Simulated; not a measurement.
# Ag2InSc, r2SCAN: a self-consistent calculation at fixed positions

Program: an electronic-structure code (development build), plane waves with its own PAW datasets. The cell is a known structure type with other elements put in, then strained and with its atoms displaced. It was generated, and needn't be a real material.

## Input

Lengths are in Å, energies in eV and positions fractional. Keys for the starting density, mixing and convergence are left out.

```yaml
crystal:
  lattice:
    - [0.047119, 3.416357, 3.360381]
    - [3.311038, 0.00761, 3.39989]
    - [3.287963, 3.432791, 0.030685]
  atoms:
    - { symbol: Ag, position: [0.29904, 0.212491, 0.261135] }
    - { symbol: Ag, position: [0.767932, 0.748747, 0.745968] }
    - { symbol: In, position: [0.048819, 0.999656, 0.933292] }
    - { symbol: Sc, position: [0.461723, 0.573851, 0.447911] }
kpoints:
  mp_grid: { grid: [5, 5, 5], shift: [0.0, 0.5, 0.5] }
magnetization:
  spin_polarized: false
scf:
  occupations: { method: fermi_dirac }
  lower_state_search: "off"
hamiltonian:
  pseudopotentials: { kind: paw }
  xc: r2scan
basis:
  ecutwfc: 500
```

## Result

- Free energy: -22960.8113 eV per cell, -5740.2028 eV per atom (its zero depends on the PAW datasets)
- Energy extrapolated to zero smearing: -22960.7844 eV per cell
- Valence electrons: 62
- k-points at the start of the run: 63
- Spin: not polarised

Electrons near each atom are the smooth valence density's integral over a sphere (radii in Å: Ag 1.40, In 1.40, Sc 1.40). The spheres may overlap, only waves up to 11 Å⁻¹ are summed, and the values aren't ionic charges.

| Atom | Electrons |
|---|---|
| Ag 1 | 18.28 |
| Ag 2 | 18.24 |
| In 3 | 11.63 |
| Sc 4 | 9.61 |

Long-wave Fourier components of the smooth valence density, as the integral over the cell of the density times exp(-iG·r), in electrons:

| h k l | d, Å | Re | Im |
|---|---|---|---|
| 1 1 1 | 3.905 | 2.51 | 0.15 |
| 0 1 0 | 3.892 | 5.76 | 3.88 |
| 0 0 1 | 3.855 | -0.19 | 1.32 |
| 1 0 0 | 3.830 | -1.39 | -3.98 |
| 1 0 1 | 3.421 | -12.3 | 11.1 |
| 1 1 0 | 3.364 | -12.5 | -1.63 |
| 0 1 1 | 3.275 | -12.6 | -0.27 |
| 0 1 -1 | 2.402 | 29.3 | -3.05 |
| 2 1 1 | 2.395 | 30.1 | -5.93 |
| 1 1 2 | 2.374 | 29.9 | 2.35 |
| 1 2 1 | 2.372 | 30.9 | -0.83 |
| 1 -1 0 | 2.357 | 28.1 | -5.08 |
| 1 0 -1 | 2.322 | 28.8 | -7.96 |
| 2 1 2 | 2.058 | -1.43 | -0.54 |

This state isn't known to be the ground state.
